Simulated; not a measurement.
# Ba2LaNbO5, a composed functional: a self-consistent calculation at fixed positions

Program: an electronic-structure code (development build), plane waves with its own PAW datasets. The cell is a crystal's, with a point defect. It was generated, and needn't be a real material.

## Input

Lengths are in Å, energies in eV and positions fractional. Keys for the starting density, mixing and convergence are left out.

```yaml
crystal:
  lattice:
    - [1.7323, 2.731294, 4.879811]
    - [1.915893, -2.859409, 4.893546]
    - [3.412052, -0.094681, -4.802757]
  atoms:
    - { symbol: Ba, position: [0.253582, 0.251612, 0.751369] }
    - { symbol: Ba, position: [0.7428, 0.749253, 0.255595] }
    - { symbol: La, position: [0.008279, 0.999679, 0.0025] }
    - { symbol: Nb, position: [0.499588, 0.498993, 0.500424] }
    - { symbol: O, position: [0.712898, 0.720669, 0.637592] }
    - { symbol: O, position: [0.284044, 0.760567, 0.742791] }
    - { symbol: O, position: [0.225089, 0.7313, 0.253937] }
    - { symbol: O, position: [0.72192, 0.237327, 0.260829] }
    - { symbol: O, position: [0.760482, 0.260336, 0.735701] }
kpoints:
  mp_grid: { grid: [4, 4, 4], shift: [0.0, 0.5, 0.0] }
magnetization:
  spin_polarized: false
scf:
  occupations: { method: fermi_dirac }
  lower_state_search: "off"
hamiltonian:
  pseudopotentials: { kind: paw }
  xc: { exchange: r2scan, correlation: pbesol }
basis:
  ecutwfc: 500
```

## Result

- Free energy: -25655.9647 eV per cell, -2850.6627 eV per atom (its zero depends on the PAW datasets)
- Energy extrapolated to zero smearing: -25655.9471 eV per cell
- Valence electrons: 74
- k-points at the start of the run: 32
- Spin: not polarised

Electrons near each atom are the smooth valence density's integral over a sphere (radii in Å: Ba 1.40, La 1.40, Nb 1.40, O 0.95). The spheres may overlap, only waves up to 11 Å⁻¹ are summed, and the values aren't ionic charges.

| Atom | Electrons |
|---|---|
| Ba 1 | 7.41 |
| Ba 2 | 7.46 |
| La 3 | 8.72 |
| Nb 4 | 12.42 |
| O 5 | 5.82 |
| O 6 | 5.86 |
| O 7 | 5.89 |
| O 8 | 5.84 |
| O 9 | 5.90 |

Long-wave Fourier components of the smooth valence density, as its integral over the cell times exp(-iG·r), in electrons:

| h k l | d, Å | Re | Im |
|---|---|---|---|
| 0 0 1 | 4.870 | -7.50 | 3.85 |
| 1 1 -1 | 4.857 | -6.55 | 4.67 |
| 0 1 0 | 4.806 | -3.75 | 5.21 |
| 1 0 0 | 4.575 | -4.99 | 4.82 |
| 1 1 0 | 4.312 | 19.9 | -1.81 |
| 1 0 -1 | 4.120 | 9.23 | -2.72 |
| 0 1 -1 | 3.987 | 8.92 | -2.39 |
| 0 1 1 | 3.043 | 14.9 | -3.13 |
| 1 2 -1 | 2.982 | 12.6 | 0.20 |
| 1 1 -2 | 2.945 | 2.62 | -3.58 |
| 2 1 -1 | 2.918 | 12.7 | 1.17 |
| 1 0 1 | 2.875 | 13.6 | -4.87 |
| 1 -1 0 | 2.791 | 2.78 | 0.17 |
| 1 2 0 | 2.614 | 0.65 | -3.75 |

This state isn't known to be the ground state.
